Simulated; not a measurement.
# Cr2Sb2, a composed functional: a self-consistent calculation at fixed positions

Program: an electronic-structure code (development build), plane waves with its own PAW datasets. The cell matches entry 9008889 of the Crystallography Open Database, at 1.027 times its volume per atom.

## Input

Lengths are in Å, energies in eV and positions fractional. Keys for the starting density, mixing and convergence are left out.

```yaml
crystal:
  lattice:
    - [2.072228, 3.589201, 0.0]
    - [-2.072228, 3.589201, 0.0]
    - [0.0, 0.0, 5.488276]
  atoms:
    - { symbol: Cr, position: [0.0, 0.0, 0.0] }
    - { symbol: Cr, position: [0.0, 0.0, 0.5] }
    - { symbol: Sb, position: [0.33333, 0.33334, 0.25] }
    - { symbol: Sb, position: [0.66666, 0.66667, 0.75] }
kpoints:
  mp_grid: { grid: [3, 3, 2], shift: [0, 0, 0] }
magnetization:
  spin_polarized: false
scf:
  occupations: { method: gaussian, width: 0.0136 }
hamiltonian:
  pseudopotentials: { kind: paw }
  xc: { exchange: pbe, correlation: pbe, exx: { coeff: 0.11 } }
basis:
  ecutwfc: 420
```

## Result

The hybrid ran on the mesh above. Its free energy and density were then corrected to a 5×5×4 mesh, by adding the change that a PBE run showed between the two meshes.

- Free energy: -19723.7352 eV per cell, -4930.9338 eV per atom (its zero depends on the PAW datasets)
- Valence electrons: 58
- k-points at the start of the run: 6
- Spin: not polarised

Electrons near each atom are the smooth valence density's integral over a sphere (radii in Å: Cr 1.40, Sb 1.40). The spheres may overlap, only waves up to 11 Å⁻¹ are summed, and the values aren't ionic charges.

| Atom | Electrons |
|---|---|
| Cr 1 | 13.32 |
| Cr 2 | 13.32 |
| Sb 3 | 13.19 |
| Sb 4 | 13.19 |

Long-wave Fourier components of the smooth valence density, as its integral over the cell times exp(-iG·r), in electrons:

| h k l | d, Å | Re | Im |
|---|---|---|---|
| 0 1 0 | 3.589 | 10.7 | 0.00 |
| 1 0 0 | 3.589 | 10.7 | 0.00 |
| 1 1 0 | 3.589 | 10.7 | 0.00 |
| 0 1 1 | 3.004 | -15.3 | 0.00 |
| 0 1 -1 | 3.004 | 15.3 | 0.00 |
| 1 0 1 | 3.004 | -15.3 | 0.00 |
| 1 0 -1 | 3.004 | 15.3 | 0.00 |
| 1 1 1 | 3.004 | 15.3 | 0.00 |
| 1 1 -1 | 3.004 | -15.3 | 0.00 |
| 0 0 2 | 2.744 | 1.00 | 0.00 |
| 0 1 2 | 2.180 | 20.8 | 0.00 |
| 0 1 -2 | 2.180 | 20.8 | 0.00 |
| 1 0 2 | 2.180 | 20.8 | 0.00 |
| 1 0 -2 | 2.180 | 20.8 | 0.00 |

This state isn't known to be the ground state.
